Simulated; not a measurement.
# Os4Mo12, a composed functional: a self-consistent calculation at fixed positions

Program: an electronic-structure code (development build), plane waves with its own PAW datasets. The cell is a slab in vacuum. It was generated, and needn't be a real material.

## Input

Lengths are in Å, energies in eV and positions fractional. Keys for the starting density, mixing and convergence are left out.

```yaml
crystal:
  lattice:
    - [4.990272, 0.0, 0.0]
    - [0.04337, -4.995743, 0.0]
    - [0.0, 0.0, 17.689057]
  atoms:
    - { symbol: Os, position: [0.994955, 0.992922, 0.246788] }
    - { symbol: Os, position: [0.003182, 0.994683, 0.527195] }
    - { symbol: Os, position: [0.493887, 0.505824, 0.108964] }
    - { symbol: Os, position: [0.50168, 0.500738, 0.387613] }
    - { symbol: Mo, position: [8.3e-05, 0.248713, 0.106438] }
    - { symbol: Mo, position: [0.993442, 0.245968, 0.38832] }
    - { symbol: Mo, position: [0.748942, 0.492768, 0.242454] }
    - { symbol: Mo, position: [0.743124, 0.493404, 0.529261] }
    - { symbol: Mo, position: [0.999115, 0.741667, 0.105892] }
    - { symbol: Mo, position: [0.996706, 0.743285, 0.388522] }
    - { symbol: Mo, position: [0.257463, 0.493966, 0.248132] }
    - { symbol: Mo, position: [0.241501, 0.498253, 0.526401] }
    - { symbol: Mo, position: [0.510388, 0.993762, 0.17664] }
    - { symbol: Mo, position: [0.498057, 0.989309, 0.455855] }
    - { symbol: Mo, position: [0.497376, 7.8e-05, 0.034271] }
    - { symbol: Mo, position: [0.498414, 0.996841, 0.315352] }
kpoints:
  mp_grid: { grid: [4, 4, 1], shift: [0.0, 0.5, 0.0] }
magnetization:
  spin_polarized: false
scf:
  occupations: { method: fermi_dirac }
  lower_state_search: "off"
hamiltonian:
  pseudopotentials: { kind: paw }
  xc: { exchange: r2scan, correlation: pbe }
basis:
  ecutwfc: 500
```

## Result

- Free energy: -105174.1154 eV per cell, -6573.3822 eV per atom (its zero depends on the PAW datasets)
- Energy extrapolated to zero smearing: -105173.8407 eV per cell
- Valence electrons: 232
- k-points at the start of the run: 8
- Spin: not polarised

Electrons near each atom are the smooth valence density's integral over a sphere (radii in Å: Os 1.40, Mo 1.40). The spheres may overlap, only waves up to 11 Å⁻¹ are summed, and the values aren't ionic charges.

| Atom | Electrons |
|---|---|
| Os 1 | 15.03 |
| Os 2 | 14.76 |
| Os 3 | 14.92 |
| Os 4 | 15.02 |
| Mo 5 | 12.73 |
| Mo 6 | 12.84 |
| Mo 7 | 12.89 |
| Mo 8 | 12.69 |
| Mo 9 | 12.75 |
| Mo 10 | 12.85 |
| Mo 11 | 12.86 |
| Mo 12 | 12.73 |
| Mo 13 | 12.88 |
| Mo 14 | 12.66 |
| Mo 15 | 12.42 |
| Mo 16 | 12.90 |

Long-wave Fourier components of the smooth valence density, as its integral over the cell times exp(-iG·r), in electrons:

| h k l | d, Å | Re | Im |
|---|---|---|---|
| 0 0 1 | 17.689 | -39.8 | -122 |
| 0 0 2 | 8.845 | 19.4 | -15.0 |
| 0 0 3 | 5.896 | -31.4 | -19.8 |
| 0 1 0 | 4.996 | -0.76 | 1.41 |
| 1 0 0 | 4.990 | -0.36 | 0.83 |
| 0 1 1 | 4.808 | 9.28 | -1.03 |
| 0 1 -1 | 4.808 | 7.80 | 0.71 |
| 1 0 1 | 4.803 | -11.5 | 3.96 |
| 1 0 -1 | 4.803 | -13.5 | -3.85 |
| 0 0 4 | 4.422 | 5.09 | -20.2 |
| 0 1 2 | 4.350 | 0.83 | 4.68 |
| 0 1 -2 | 4.350 | 0.67 | -3.50 |
| 1 0 2 | 4.346 | -0.35 | -5.89 |
| 1 0 -2 | 4.346 | -1.23 | 3.38 |

This state isn't known to be the ground state.
